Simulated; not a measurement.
# As6NaYRb2, a composed functional: a self-consistent calculation at fixed positions

Program: an electronic-structure code (development build), plane waves with its own PAW datasets. The cell is a known structure type with other elements put in, at an estimated volume. It was generated, and needn't be a real material.

## Input

Lengths are in Å, energies in eV and positions fractional. Keys for the starting density, mixing and convergence are left out.

```yaml
crystal:
  lattice:
    - [0.0, 4.937122, 4.937122]
    - [4.937122, 0.0, 4.937122]
    - [4.937122, 4.937122, 0.0]
  atoms:
    - { symbol: As, position: [0.756, 0.244, 0.244] }
    - { symbol: As, position: [0.244, 0.756, 0.244] }
    - { symbol: As, position: [0.244, 0.756, 0.756] }
    - { symbol: As, position: [0.756, 0.244, 0.756] }
    - { symbol: As, position: [0.244, 0.244, 0.756] }
    - { symbol: As, position: [0.756, 0.756, 0.244] }
    - { symbol: Na, position: [0.5, 0.5, 0.5] }
    - { symbol: "Y", position: [0.0, 0.0, 0.0] }
    - { symbol: Rb, position: [0.25, 0.25, 0.25] }
    - { symbol: Rb, position: [0.75, 0.75, 0.75] }
kpoints:
  mp_grid: { grid: [3, 3, 3], shift: [0.0, 0.0, 0.0] }
magnetization:
  spin_polarized: false
scf:
  occupations: { method: cold, width: 0.098 }
  lower_state_search: "off"
hamiltonian:
  pseudopotentials: { kind: paw }
  xc: { exchange: r2scan, correlation: pbe }
basis:
  ecutwfc: 500
```

## Result

- Free energy: -41081.5028 eV per cell, -4108.1503 eV per atom (its zero depends on the PAW datasets)
- Energy extrapolated to zero smearing: -41081.4976 eV per cell
- Valence electrons: 128
- k-points at the start of the run: 4
- Spin: not polarised

Electrons near each atom are the smooth valence density's integral over a sphere (radii in Å: As 1.40, Na 1.40, Y 1.40, Rb 1.40). The spheres may overlap, only waves up to 11 Å⁻¹ are summed, and the values aren't ionic charges.

| Atom | Electrons |
|---|---|
| As 1 | 13.95 |
| As 2 | 13.95 |
| As 3 | 13.95 |
| As 4 | 13.95 |
| As 5 | 13.95 |
| As 6 | 13.95 |
| Na 7 | 8.92 |
| Y 8 | 10.01 |
| Rb 9 | 7.50 |
| Rb 10 | 7.50 |

Long-wave Fourier components of the smooth valence density, as its integral over the cell times exp(-iG·r), in electrons:

| h k l | d, Å | Re | Im |
|---|---|---|---|
| 0 0 1 | 5.701 | 3.69 | 0.00 |
| 0 1 0 | 5.701 | 3.69 | 0.00 |
| 1 0 0 | 5.701 | 3.69 | 0.00 |
| 1 1 1 | 5.701 | 3.69 | 0.00 |
| 0 1 1 | 4.937 | 28.5 | 0.00 |
| 1 0 1 | 4.937 | 28.5 | 0.00 |
| 1 1 0 | 4.937 | 28.5 | 0.00 |
| 1 2 1 | 3.491 | 1.41 | 0.00 |
| 2 1 1 | 3.491 | 1.41 | 0.00 |
| 0 1 -1 | 3.491 | 1.41 | 0.00 |
| 1 0 -1 | 3.491 | 1.41 | 0.00 |
| 1 1 2 | 3.491 | 1.41 | 0.00 |
| 1 -1 0 | 3.491 | 1.41 | 0.00 |
| 1 1 -1 | 2.977 | -2.11 | 0.00 |

This state isn't known to be the ground state.
